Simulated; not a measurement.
# Se8Rb4Ta2Cu2, revPBE +U: a self-consistent calculation at fixed positions

Program: an electronic-structure code (development build), plane waves with its own PAW datasets. The cell matches entry 7222724 of the Crystallography Open Database, at 0.998 times its volume per atom.

## Input

Lengths are in Å, energies in eV and positions fractional. Keys for the starting density, mixing and convergence are left out.

```yaml
crystal:
  lattice:
    - [0.0, 6.95655971, 12.31686775]
    - [2.8887409, 0.0, 12.31686775]
    - [2.8887409, 6.95655971, 0.0]
  atoms:
    - { symbol: Se, position: [0.53964, 0.82234, 0.91008] }
    - { symbol: Se, position: [0.82234, 0.53964, 0.22794] }
    - { symbol: Se, position: [0.22794, 0.91008, 0.82234] }
    - { symbol: Se, position: [0.91008, 0.22794, 0.53964] }
    - { symbol: Se, position: [0.46036, 0.17766, 0.08992] }
    - { symbol: Se, position: [0.17766, 0.46036, 0.77206] }
    - { symbol: Se, position: [0.77206, 0.08992, 0.17766] }
    - { symbol: Se, position: [0.08992, 0.77206, 0.46036] }
    - { symbol: Rb, position: [0.44624, 0.44624, 0.80376] }
    - { symbol: Rb, position: [0.80376, 0.80376, 0.44624] }
    - { symbol: Rb, position: [0.55376, 0.55376, 0.19624] }
    - { symbol: Rb, position: [0.19624, 0.19624, 0.55376] }
    - { symbol: Ta, position: [0.625, 0.625, 0.625] }
    - { symbol: Ta, position: [0.375, 0.375, 0.375] }
    - { symbol: Cu, position: [0.125, 0.125, 0.125] }
    - { symbol: Cu, position: [0.875, 0.875, 0.875] }
kpoints:
  mp_grid: { grid: [4, 4, 4], shift: [0.5, 0.5, 0.0] }
magnetization:
  spin_polarized: false
scf:
  occupations: { method: methfessel_paxton, width: 0.1888 }
  lower_state_search: "off"
hamiltonian:
  pseudopotentials: { kind: paw }
  xc: revpbe
  hubbard:
    projectors: all-electron-ortho-atomic
    sites: [{ species: Cu, l: d, u_eff: 3.73 }]
basis:
  ecutwfc: 420
```

## Result

- Free energy: -90030.8394 eV per cell, -5626.9275 eV per atom (its zero depends on the PAW datasets)
- Energy extrapolated to zero smearing: -90030.8394 eV per cell
- Valence electrons: 228
- k-points at the start of the run: 15
- Spin: not polarised

Electrons near each atom are the smooth valence density's integral over a sphere (radii in Å: Se 1.40, Rb 1.40, Ta 1.40, Cu 1.40). The spheres may overlap, only waves up to 11 Å⁻¹ are summed, and the values aren't ionic charges.

| Atom | Electrons |
|---|---|
| Se 1 | 15.15 |
| Se 2 | 15.15 |
| Se 3 | 15.15 |
| Se 4 | 15.15 |
| Se 5 | 15.15 |
| Se 6 | 15.15 |
| Se 7 | 15.15 |
| Se 8 | 15.15 |
| Rb 9 | 7.47 |
| Rb 10 | 7.47 |
| Rb 11 | 7.47 |
| Rb 12 | 7.47 |
| Ta 13 | 11.37 |
| Ta 14 | 11.37 |
| Cu 15 | 18.65 |
| Cu 16 | 18.65 |

Eigenvalues of the Hubbard occupation matrices (for one spin):

- Cu 15 3d: 0.97 0.97 0.99 0.99 1.00
- Cu 16 3d: 0.97 0.97 0.99 0.99 1.00

Long-wave Fourier components of the smooth valence density, as its integral over the cell times exp(-iG·r), in electrons:

| h k l | d, Å | Re | Im |
|---|---|---|---|
| 2 2 0 | 6.158 | -69.6 | 0.00 |
| 0 1 -1 | 6.057 | 66.2 | 0.00 |
| 2 1 1 | 6.057 | -66.2 | 0.00 |
| 0 0 1 | 5.215 | 14.7 | 0.00 |
| 1 0 0 | 5.215 | 14.7 | 0.00 |
| 0 1 0 | 5.215 | 14.7 | 0.00 |
| 1 1 1 | 5.215 | -14.7 | 0.00 |
| 1 1 -1 | 4.474 | -12.9 | 0.00 |
| 2 1 0 | 4.474 | 12.9 | 0.00 |
| 1 2 0 | 4.474 | 12.9 | 0.00 |
| 2 2 1 | 4.474 | 12.9 | 0.00 |
| 2 2 -1 | 3.620 | -39.9 | 0.00 |
| 3 2 0 | 3.620 | -39.9 | 0.00 |
| 3 3 1 | 3.620 | 39.9 | 0.00 |

This state isn't known to be the ground state.
